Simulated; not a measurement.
# C4O4, CAM-B3LYP: a self-consistent calculation at fixed positions

Program: an electronic-structure code (development build), plane waves with its own PAW datasets. The cell is strained, with displaced atoms. It was generated, and needn't be a real material.

## Input

Lengths are in Å, energies in eV and positions fractional. Keys for the starting density, mixing and convergence are left out.

```yaml
crystal:
  lattice:
    - [5.64420636, -0.0242563, 0.01634663]
    - [-0.0242563, 5.56703813, -0.00110102]
    - [0.01634663, -0.00110102, 5.5485601]
  atoms:
    - { symbol: C, position: [0.96362655, 0.9581091, 0.9546326] }
    - { symbol: C, position: [0.5421875, 0.04849408, 0.4488015] }
    - { symbol: C, position: [0.45930967, 0.54340344, 0.05016647] }
    - { symbol: C, position: [0.04079717, 0.45344354, 0.54221114] }
    - { symbol: O, position: [0.07056455, 0.0683521, 0.06529899] }
    - { symbol: O, position: [0.4292036, 0.93857906, 0.5606996] }
    - { symbol: O, position: [0.56484068, 0.42388021, 0.93425452] }
    - { symbol: O, position: [0.93021248, 0.55915146, 0.43589949] }
kpoints:
  mp_grid: { grid: [2, 2, 2], shift: [0, 0, 0] }
magnetization:
  spin_polarized: false
scf:
  occupations: { method: fermi_dirac }
hamiltonian:
  pseudopotentials: { kind: paw }
  xc: cam_b3lyp
basis:
  ecutwfc: 420
```

## Result

The hybrid ran on the mesh above. Its free energy and density were then corrected to a 3×3×3 mesh, by adding the change that a BLYP run showed between the two meshes.

- Free energy: -3274.9245 eV per cell, -409.3656 eV per atom (its zero depends on the PAW datasets)
- Valence electrons: 40
- k-points at the start of the run: 8
- Spin: not polarised

Electrons near each atom are the smooth valence density's integral over a sphere (radii in Å: C 1.06, O 0.95). The spheres may overlap, only waves up to 11 Å⁻¹ are summed, and the values aren't ionic charges.

| Atom | Electrons |
|---|---|
| C 1 | 5.17 |
| C 2 | 5.05 |
| C 3 | 4.89 |
| C 4 | 5.23 |
| O 5 | 6.16 |
| O 6 | 6.12 |
| O 7 | 6.07 |
| O 8 | 6.18 |

Long-wave Fourier components of the smooth valence density, as its integral over the cell times exp(-iG·r), in electrons:

| h k l | d, Å | Re | Im |
|---|---|---|---|
| 1 0 0 | 5.644 | -0.03 | -0.26 |
| 0 1 0 | 5.567 | 0.09 | -0.95 |
| 0 0 1 | 5.548 | -0.11 | -0.34 |
| 1 -1 0 | 3.981 | -0.25 | -5.04 |
| 1 0 1 | 3.968 | -0.03 | -3.93 |
| 1 1 0 | 3.946 | -0.06 | -4.66 |
| 1 0 -1 | 3.945 | -0.06 | 3.62 |
| 0 1 -1 | 3.931 | 0.13 | -4.29 |
| 0 1 1 | 3.929 | 0.28 | -4.29 |
| 1 -1 1 | 3.241 | 22.3 | -0.76 |
| 1 -1 -1 | 3.228 | 21.8 | 0.61 |
| 1 1 1 | 3.222 | 21.7 | 1.39 |
| 1 1 -1 | 3.210 | 22.2 | -0.56 |
| 2 0 0 | 2.822 | 17.7 | 0.04 |

This state isn't known to be the ground state.
